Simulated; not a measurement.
# P2ZrO6H2, PBE: a self-consistent calculation at fixed positions

Program: an electronic-structure code (development build), plane waves with its own PAW datasets. The cell is a crystal's, with a point defect. It was generated, and needn't be a real material.

## Input

Lengths are in Å, energies in eV and positions fractional. Keys for the starting density, mixing and convergence are left out.

```yaml
crystal:
  lattice:
    - [5.554368, -0.022575, -0.035637]
    - [-2.796734, 4.740349, 0.039404]
    - [-0.036696, 0.025666, 5.615822]
  atoms:
    - { symbol: P, position: [0.32171, 0.649494, 0.319636] }
    - { symbol: P, position: [0.642883, 0.296347, 0.684438] }
    - { symbol: Zr, position: [0.996682, 0.011354, 0.012353] }
    - { symbol: O, position: [0.31799, 0.618686, 0.562516] }
    - { symbol: H, position: [0.671778, 0.329847, 0.42282] }
    - { symbol: O, position: [0.165731, 0.801224, 0.21935] }
    - { symbol: O, position: [0.238257, 0.427861, 0.201283] }
    - { symbol: O, position: [0.661578, 0.837864, 0.205632] }
    - { symbol: H, position: [0.792621, 0.1688, 0.81339] }
    - { symbol: O, position: [0.837039, 0.668007, 0.777974] }
    - { symbol: O, position: [0.378209, 0.148727, 0.788594] }
kpoints:
  mp_grid: { grid: [4, 4, 3], shift: [0.0, 0.5, 0.5] }
magnetization:
  spin_polarized: false
scf:
  occupations: { method: fermi_dirac }
  lower_state_search: "off"
hamiltonian:
  pseudopotentials: { kind: paw }
  xc: pbe
basis:
  ecutwfc: 420
```

## Result

- Free energy: -9131.5639 eV per cell, -830.1422 eV per atom (its zero depends on the PAW datasets)
- Energy extrapolated to zero smearing: -9131.5639 eV per cell
- Valence electrons: 60
- k-points at the start of the run: 24
- Spin: not polarised

Electrons near each atom are the smooth valence density's integral over a sphere (radii in Å: P 1.39, Zr 1.40, O 0.95, H 0.66). The spheres may overlap, only waves up to 11 Å⁻¹ are summed, and the values aren't ionic charges.

| Atom | Electrons |
|---|---|
| P 1 | 11.48 |
| P 2 | 6.99 |
| Zr 3 | 10.10 |
| O 4 | 6.04 |
| H 5 | 0.67 |
| O 6 | 5.86 |
| O 7 | 6.27 |
| O 8 | 5.78 |
| H 9 | 0.75 |
| O 10 | 5.63 |
| O 11 | 6.03 |

Long-wave Fourier components of the smooth valence density, as its integral over the cell times exp(-iG·r), in electrons:

| h k l | d, Å | Re | Im |
|---|---|---|---|
| 0 0 1 | 5.615 | 7.28 | -3.39 |
| 1 -1 0 | 4.806 | 6.75 | 1.75 |
| 1 0 0 | 4.772 | 2.02 | -8.36 |
| 0 1 0 | 4.729 | 1.92 | 9.29 |
| 1 -1 -1 | 3.680 | -4.46 | -3.76 |
| 1 0 -1 | 3.648 | 17.3 | 5.82 |
| 0 1 1 | 3.633 | 20.1 | -2.23 |
| 1 0 1 | 3.625 | 1.86 | 0.29 |
| 1 -1 1 | 3.623 | 25.5 | -2.64 |
| 0 1 -1 | 3.601 | 2.86 | -1.73 |
| 0 0 2 | 2.808 | -12.4 | -5.92 |
| 2 -1 0 | 2.777 | 8.74 | 1.54 |
| 1 -2 0 | 2.751 | 7.92 | -5.15 |
| 1 1 0 | 2.732 | 2.10 | 7.93 |

This state isn't known to be the ground state.
